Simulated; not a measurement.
# Be3O3Sr, r2SCANh: a self-consistent calculation at fixed positions

Program: an electronic-structure code (development build), plane waves with its own PAW datasets. The system is an isolated atom, molecule or cluster in a periodic box.

## Input

Lengths are in Å, energies in eV and positions fractional. Keys for the starting density, mixing and convergence are left out.

```yaml
crystal:
  lattice:
    - [12.38461, 0.0, 0.0]
    - [0.0, 11.249158, 0.0]
    - [0.0, 0.0, 10.391967]
  atoms:
    - { symbol: Be, position: [0.45112659, 0.553709191, 0.457689608], spin: 0.1429 }
    - { symbol: O, position: [0.342187957, 0.537399072, 0.441424289], spin: 0.1429 }
    - { symbol: O, position: [0.509526396, 0.478115107, 0.544190042], spin: 0.1429 }
    - { symbol: O, position: [0.509738761, 0.641377361, 0.393843728], spin: 0.1429 }
    - { symbol: Be, position: [0.461436162, 0.358622639, 0.585343738], spin: 0.1429 }
    - { symbol: Be, position: [0.621294, 0.530306609, 0.606156272], spin: 0.1429 }
    - { symbol: Sr, position: [0.657812043, 0.370039841, 0.423907076], spin: 0.1429 }
kpoints:
  mp_grid: { grid: [1, 1, 1], shift: [0, 0, 0] }
magnetization:
  spin_polarized: true
scf:
  occupations: { method: fermi_dirac }
hamiltonian:
  pseudopotentials: { kind: paw }
  xc: r2scanh
basis:
  ecutwfc: 500
total_charge: 1
```

## Result

- Free energy: -5527.9245 eV per cell, -789.7035 eV per atom (its zero depends on the PAW datasets)
- Energy extrapolated to zero smearing: -5527.9243 eV per cell
- Valence electrons: 33
- k-points at the start of the run: 1
- Spin: collinear
- Total spin moment of the cell: about 3.0 μB

Electrons near each atom are the smooth valence density's integral over a sphere (radii in Å: Be 1.31, O 0.95, Sr 1.40). The spheres may overlap, only waves up to 11 Å⁻¹ are summed, and the values aren't ionic charges. The spin moments are the program's own, from other spheres that don't overlap.

| Atom | Electrons | Spin moment, μB |
|---|---|---|
| Be 1 | 6.89 | -0.01 |
| O 2 | 5.54 | 0.56 |
| O 3 | 5.96 | 0.07 |
| O 4 | 5.54 | 0.55 |
| Be 5 | 2.25 | 0.08 |
| Be 6 | 1.95 | 0.04 |
| Sr 7 | 7.93 | 0.05 |

Long-wave Fourier components of the smooth valence density, as its integral over the cell times exp(-iG·r), in electrons:

| h k l | d, Å | Re | Im |
|---|---|---|---|
| 1 0 0 | 12.385 | -24.6 | 3.12 |
| 0 1 0 | 11.249 | -25.8 | -1.10 |
| 0 0 1 | 10.392 | -28.0 | -6.77 |
| 1 1 0 | 8.327 | 24.6 | -1.78 |
| 1 -1 0 | 8.327 | 13.6 | -0.01 |
| 1 0 1 | 7.961 | 21.4 | 2.25 |
| 1 0 -1 | 7.961 | 20.2 | -6.54 |
| 0 1 1 | 7.633 | 23.8 | 5.61 |
| 0 1 -1 | 7.633 | 20.5 | -3.10 |
| 1 1 1 | 6.498 | -23.3 | -4.25 |
| 1 1 -1 | 6.498 | -19.1 | 5.67 |
| 1 -1 1 | 6.498 | -8.72 | -0.29 |
| 1 -1 -1 | 6.498 | -14.5 | 0.16 |
| 2 0 0 | 6.192 | 8.32 | -3.22 |

This state isn't known to be the ground state.
